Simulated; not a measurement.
# In2Ca4Al2, a composed functional: a self-consistent calculation at fixed positions

Program: an electronic-structure code (development build), plane waves with its own PAW datasets. The cell is a known structure type with other elements put in, at an estimated volume, with no exact symmetry. It was generated, and needn't be a real material.

## Input

Lengths are in Å, energies in eV and positions fractional. Keys for the starting density, mixing and convergence are left out.

```yaml
crystal:
  lattice:
    - [3.7111891, 0.02160777, 0.0693788]
    - [1.79379188, -10.41012291, 0.18566271]
    - [-0.09760512, 0.07426144, -5.11761407]
  atoms:
    - { symbol: In, position: [0.021117, 0.92185, 0.744502] }
    - { symbol: In, position: [0.97425, 0.087632, 0.243192] }
    - { symbol: Ca, position: [0.219017, 0.561766, 0.739923] }
    - { symbol: Ca, position: [0.761145, 0.434612, 0.244487] }
    - { symbol: Al, position: [0.812711, 0.395422, 0.761624] }
    - { symbol: Al, position: [0.200822, 0.598709, 0.250964] }
    - { symbol: Ca, position: [0.386008, 0.239393, 0.750497] }
    - { symbol: Ca, position: [0.627177, 0.758231, 0.249197] }
kpoints:
  mp_grid: { grid: [5, 2, 4], shift: [0.5, 0.0, 0.0] }
magnetization:
  spin_polarized: false
scf:
  occupations: { method: fermi_dirac }
  lower_state_search: "off"
hamiltonian:
  pseudopotentials: { kind: paw }
  xc:
    exchange: { pbe: { weight: 1.0, kappa: 0.67, mu: 0.2458 } }
    correlation: lda
basis:
  ecutwfc: 420
```

## Result

- Free energy: -19813.1900 eV per cell, -2476.6487 eV per atom (its zero depends on the PAW datasets)
- Energy extrapolated to zero smearing: -19813.0641 eV per cell
- Valence electrons: 72
- k-points at the start of the run: 22
- Spin: not polarised

Electrons near each atom are the smooth valence density's integral over a sphere (radii in Å: In 1.40, Ca 1.40, Al 1.40). The spheres may overlap, only waves up to 11 Å⁻¹ are summed, and the values aren't ionic charges.

| Atom | Electrons |
|---|---|
| In 1 | 11.42 |
| In 2 | 11.43 |
| Ca 3 | 8.92 |
| Ca 4 | 8.94 |
| Al 5 | 2.58 |
| Al 6 | 2.58 |
| Ca 7 | 8.72 |
| Ca 8 | 8.69 |

Long-wave Fourier components of the smooth valence density, as its integral over the cell times exp(-iG·r), in electrons:

| h k l | d, Å | Re | Im |
|---|---|---|---|
| 0 1 0 | 10.417 | 0.83 | -0.91 |
| 0 2 0 | 5.208 | 7.27 | -0.58 |
| 0 0 1 | 5.113 | 0.05 | -0.01 |
| 0 1 -1 | 4.644 | -0.89 | -1.17 |
| 0 1 1 | 4.538 | 1.17 | -0.35 |
| 0 2 -1 | 3.704 | 6.42 | -1.09 |
| 1 0 0 | 3.659 | 10.7 | 0.71 |
| 1 1 0 | 3.644 | 11.1 | 0.30 |
| 0 2 1 | 3.596 | -6.55 | 1.00 |
| 0 3 0 | 3.472 | -6.08 | -0.18 |
| 1 -1 0 | 3.289 | 13.0 | -0.01 |
| 1 2 0 | 3.255 | 9.08 | -1.26 |
| 1 1 -1 | 3.029 | 23.3 | -0.33 |
| 1 0 -1 | 3.022 | -20.2 | 0.24 |

This state isn't known to be the ground state.
